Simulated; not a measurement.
# I2FNCa4, a composed functional: a self-consistent calculation at fixed positions

Program: an electronic-structure code (development build), plane waves with its own PAW datasets. The cell is a crystal's, with a point defect. It was generated, and needn't be a real material.

## Input

Lengths are in Å, energies in eV and positions fractional. Keys for the starting density, mixing and convergence are left out.

```yaml
crystal:
  lattice:
    - [1.854853, 3.336448, 0.006363]
    - [-1.958779, 3.39645, -0.028036]
    - [0.196804, -0.071591, 22.407822]
  atoms:
    - { symbol: I, position: [0.294282, 0.345965, 0.744341] }
    - { symbol: I, position: [0.63329, 0.679396, 0.25536] }
    - { symbol: F, position: [0.034671, 0.957911, 0.997034] }
    - { symbol: "N", position: [0.946014, 0.003856, 0.498163] }
    - { symbol: Ca, position: [0.341772, 0.359192, 0.103545] }
    - { symbol: Ca, position: [0.695274, 0.616544, 0.591319] }
    - { symbol: Ca, position: [0.3726, 0.28245, 0.415187] }
    - { symbol: Ca, position: [0.579395, 0.714897, 0.919155] }
kpoints:
  mp_grid: { grid: [6, 5, 1], shift: [0.5, 0.5, 0.0] }
magnetization:
  spin_polarized: false
scf:
  occupations: { method: fermi_dirac }
  lower_state_search: "off"
hamiltonian:
  pseudopotentials: { kind: paw }
  xc: { exchange: r2scan, correlation: pbe }
basis:
  ecutwfc: 500
```

## Result

- Free energy: -23538.1099 eV per cell, -2942.2637 eV per atom (its zero depends on the PAW datasets)
- Energy extrapolated to zero smearing: -23538.0248 eV per cell
- Valence electrons: 86
- k-points at the start of the run: 15
- Spin: not polarised

Electrons near each atom are the smooth valence density's integral over a sphere (radii in Å: I 1.40, F 0.96, N 1.02, Ca 1.40). The spheres may overlap, only waves up to 11 Å⁻¹ are summed, and the values aren't ionic charges.

| Atom | Electrons |
|---|---|
| I 1 | 15.02 |
| I 2 | 15.04 |
| F 3 | 6.68 |
| N 4 | 4.39 |
| Ca 5 | 8.24 |
| Ca 6 | 8.21 |
| Ca 7 | 8.24 |
| Ca 8 | 8.24 |

Long-wave Fourier components of the smooth valence density, as its integral over the cell times exp(-iG·r), in electrons:

| h k l | d, Å | Re | Im |
|---|---|---|---|
| 0 0 1 | 22.405 | 0.49 | -0.76 |
| 0 0 2 | 11.202 | -5.00 | -1.10 |
| 0 0 3 | 7.468 | 3.63 | 0.71 |
| 0 0 4 | 5.601 | 20.8 | 4.65 |
| 0 0 5 | 4.481 | -2.91 | 3.79 |
| 0 0 6 | 3.734 | -37.2 | 7.57 |
| 1 1 0 | 3.365 | -11.0 | -0.90 |
| 0 1 0 | 3.362 | -12.4 | 1.66 |
| 0 1 -1 | 3.334 | -5.34 | 6.36 |
| 1 1 -1 | 3.331 | 11.5 | 0.93 |
| 1 1 1 | 3.325 | -2.31 | -2.92 |
| 0 1 1 | 3.316 | 11.1 | 3.13 |
| 1 0 0 | 3.273 | -15.6 | -3.18 |
| 1 0 1 | 3.245 | 9.69 | -0.06 |

This state isn't known to be the ground state.
